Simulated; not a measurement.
# Ni4Li2Sn2, a composed functional: a self-consistent calculation at fixed positions

Program: an electronic-structure code (development build), plane waves with its own PAW datasets. The cell is strained, with displaced atoms. It was generated, and needn't be a real material.

## Input

Lengths are in Å, energies in eV and positions fractional. Keys for the starting density, mixing and convergence are left out.

```yaml
crystal:
  lattice:
    - [-3.058345, 5.97636, 3.064728]
    - [3.042119, 0.056681, 2.935141]
    - [3.07002, 2.979627, 0.02878]
  atoms:
    - { symbol: Ni, position: [0.11351, 0.428431, 0.170546] }
    - { symbol: Ni, position: [0.646283, 0.897994, 0.191905] }
    - { symbol: Ni, position: [0.392007, 0.15263, 0.771389] }
    - { symbol: Ni, position: [0.869717, 0.579738, 0.810477] }
    - { symbol: Li, position: [0.231054, 0.726991, 0.504719] }
    - { symbol: Li, position: [0.761176, 0.241347, 0.515352] }
    - { symbol: Sn, position: [0.007191, 0.008411, 0.014147] }
    - { symbol: Sn, position: [0.487222, 0.479381, 0.045655] }
kpoints:
  mp_grid: { grid: [3, 5, 5], shift: [0.5, 0.0, 0.0] }
magnetization:
  spin_polarized: false
scf:
  occupations: { method: cold, width: 0.05 }
  lower_state_search: "off"
hamiltonian:
  pseudopotentials: { kind: paw }
  xc: { exchange: { b88: 0.41, rpbe: 0.59 }, correlation: lda }
basis:
  ecutwfc: 420
```

## Result

- Free energy: -36110.9764 eV per cell, -4513.8720 eV per atom (its zero depends on the PAW datasets)
- Energy extrapolated to zero smearing: -36110.9759 eV per cell
- Valence electrons: 106
- k-points at the start of the run: 38
- Spin: not polarised

Electrons near each atom are the smooth valence density's integral over a sphere (radii in Å: Ni 1.38, Li 1.40, Sn 1.40). The spheres may overlap, only waves up to 11 Å⁻¹ are summed, and the values aren't ionic charges.

| Atom | Electrons |
|---|---|
| Ni 1 | 17.88 |
| Ni 2 | 17.69 |
| Ni 3 | 17.75 |
| Ni 4 | 17.78 |
| Li 5 | 3.13 |
| Li 6 | 3.22 |
| Sn 7 | 12.69 |
| Sn 8 | 12.59 |

Long-wave Fourier components of the smooth valence density, as its integral over the cell times exp(-iG·r), in electrons:

| h k l | d, Å | Re | Im |
|---|---|---|---|
| 1 0 0 | 6.999 | 1.46 | 2.60 |
| 0 1 1 | 3.673 | 2.59 | -1.76 |
| 1 0 1 | 3.567 | 5.60 | -0.46 |
| 0 1 0 | 3.530 | -6.06 | -4.31 |
| 2 0 0 | 3.499 | 14.6 | 0.74 |
| 1 1 1 | 3.487 | 2.64 | -1.86 |
| 0 0 1 | 3.440 | 33.3 | -1.54 |
| 1 -1 0 | 3.398 | 5.43 | -0.76 |
| 1 -1 -1 | 3.060 | -33.8 | 4.27 |
| 2 0 1 | 2.969 | -30.5 | -3.21 |
| 1 1 0 | 2.952 | -32.5 | 8.19 |
| 2 1 1 | 2.761 | 0.75 | 4.10 |
| 1 0 -1 | 2.760 | 2.69 | 2.74 |
| 2 -1 0 | 2.734 | -8.79 | 2.49 |

This state isn't known to be the ground state.
